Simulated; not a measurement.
# NiSnF6, BLYP: a self-consistent calculation at fixed positions

Program: an electronic-structure code (development build), plane waves with its own PAW datasets. The cell is a slab in vacuum. It was generated, and needn't be a real material.

## Input

Lengths are in Å, energies in eV and positions fractional. Keys for the starting density, mixing and convergence are left out.

```yaml
crystal:
  lattice:
    - [5.248257, 0.0, 0.0]
    - [2.403147, -4.33683, 0.0]
    - [0.0, 0.0, 20.46857951]
  atoms:
    - { symbol: Ni, position: [0.483186, 0.419028, 0.43144449] }
    - { symbol: Sn, position: [0.794305, 0.691793, 0.52791551] }
    - { symbol: F, position: [0.258289, 0.910283, 0.41527064] }
    - { symbol: F, position: [0.052295, 0.945624, 0.54649079] }
    - { symbol: F, position: [0.063192, 0.369983, 0.48726661] }
    - { symbol: F, position: [0.645582, 0.903827, 0.42645131] }
    - { symbol: F, position: [0.586722, 0.485845, 0.52870857] }
    - { symbol: F, position: [0.468757, 0.105566, 0.58472937] }
kpoints:
  mp_grid: { grid: [4, 4, 1], shift: [0.0, 0.0, 0.0] }
magnetization:
  spin_polarized: false
scf:
  occupations: { method: fermi_dirac }
  lower_state_search: "off"
hamiltonian:
  pseudopotentials: { kind: paw }
  xc: blyp
efield:
  axis: 3
  dipole_correction: true
basis:
  ecutwfc: 420
```

## Result

- Free energy: -16746.4580 eV per cell, -2093.3072 eV per atom (its zero depends on the PAW datasets)
- Energy extrapolated to zero smearing: -16746.2653 eV per cell
- Valence electrons: 74
- k-points at the start of the run: 10
- Spin: not polarised

Electrons near each atom are the smooth valence density's integral over a sphere (radii in Å: Ni 1.38, Sn 1.40, F 0.96). The spheres may overlap, only waves up to 11 Å⁻¹ are summed, and the values aren't ionic charges.

| Atom | Electrons |
|---|---|
| Ni 1 | 16.73 |
| Sn 2 | 12.88 |
| F 3 | 6.53 |
| F 4 | 6.56 |
| F 5 | 6.81 |
| F 6 | 6.59 |
| F 7 | 6.77 |
| F 8 | 6.55 |

Long-wave Fourier components of the smooth valence density, as the integral over the cell of the density times exp(-iG·r), in electrons:

| h k l | d, Å | Re | Im |
|---|---|---|---|
| 0 0 1 | 20.469 | -68.4 | -5.41 |
| 0 0 2 | 10.234 | 53.2 | 9.02 |
| 0 0 3 | 6.823 | -32.4 | -9.56 |
| 0 0 4 | 5.117 | 10.8 | 6.69 |
| 1 0 0 | 4.591 | -16.5 | 4.39 |
| 1 0 1 | 4.479 | 11.0 | 0.88 |
| 1 0 -1 | 4.479 | 16.8 | -10.7 |
| 1 1 0 | 4.388 | 0.24 | 1.99 |
| 0 1 0 | 4.337 | -5.77 | 2.07 |
| 1 1 1 | 4.291 | 0.72 | -6.75 |
| 1 1 -1 | 4.291 | -0.59 | 3.92 |
| 0 1 1 | 4.243 | 6.38 | 1.26 |
| 0 1 -1 | 4.243 | 6.87 | -5.57 |
| 1 0 2 | 4.189 | -1.71 | -4.42 |

This state isn't known to be the ground state. Spin polarisation was switched off, and a magnetic state may lie much lower.
